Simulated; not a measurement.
# SbY, r2SCAN with spin-orbit coupling: a self-consistent calculation at fixed positions

Program: an electronic-structure code (development build), plane waves with its own PAW datasets. The cell matches entry 1539216 of the Crystallography Open Database, at 1.033 times its volume per atom.

## Input

Lengths are in Å, energies in eV and positions fractional. Keys for the starting density, mixing and convergence are left out.

```yaml
crystal:
  lattice:
    - [0.0, 3.115806, 3.115806]
    - [3.115806, 0.0, 3.115806]
    - [3.115806, 3.115806, 0.0]
  atoms:
    - { symbol: Sb, position: [0.0, 0.0, 0.0] }
    - { symbol: "Y", position: [0.5, 0.5, 0.5] }
kpoints:
  mp_grid: { grid: [5, 5, 5], shift: [0.0, 0.0, 0.0] }
magnetization:
  noncollinear: true
  spin_orbit: true
scf:
  occupations: { method: fermi_dirac }
hamiltonian:
  pseudopotentials: { kind: paw_fr }
  xc: r2scan
basis:
  ecutwfc: 500
```

## Result

- Free energy: -10346.1868 eV per cell, -5173.0934 eV per atom (its zero depends on the PAW datasets)
- Energy extrapolated to zero smearing: -10346.1812 eV per cell
- Valence electrons: 26
- k-points at the start of the run: 10
- Spin: spinor wavefunctions, with every site's spin moment under 0.01 μB

Electrons near each atom are the smooth valence density's integral over a sphere (radii in Å: Sb 1.40, Y 1.40). The spheres may overlap, only waves up to 11 Å⁻¹ are summed, and the values aren't ionic charges.

| Atom | Electrons |
|---|---|
| Sb 1 | 13.34 |
| Y 2 | 8.76 |

Long-wave Fourier components of the smooth valence density, as its integral over the cell times exp(-iG·r), in electrons:

| h k l | d, Å | Re | Im |
|---|---|---|---|
| 1 1 1 | 3.598 | 4.05 | 0.00 |
| 0 0 1 | 3.598 | 4.05 | 0.00 |
| 0 1 0 | 3.598 | 4.05 | 0.00 |
| 1 0 0 | 3.598 | 4.05 | 0.00 |
| 0 1 1 | 3.116 | 14.6 | 0.00 |
| 1 0 1 | 3.116 | 14.6 | 0.00 |
| 1 1 0 | 3.116 | 14.6 | 0.00 |
| 0 1 -1 | 2.203 | 9.91 | 0.00 |
| 1 0 -1 | 2.203 | 9.91 | 0.00 |
| 1 1 2 | 2.203 | 9.91 | 0.00 |
| 1 2 1 | 2.203 | 9.91 | 0.00 |
| 1 -1 0 | 2.203 | 9.91 | 0.00 |
| 2 1 1 | 2.203 | 9.91 | 0.00 |
| 0 2 1 | 1.879 | 2.80 | 0.00 |

This state isn't known to be the ground state.
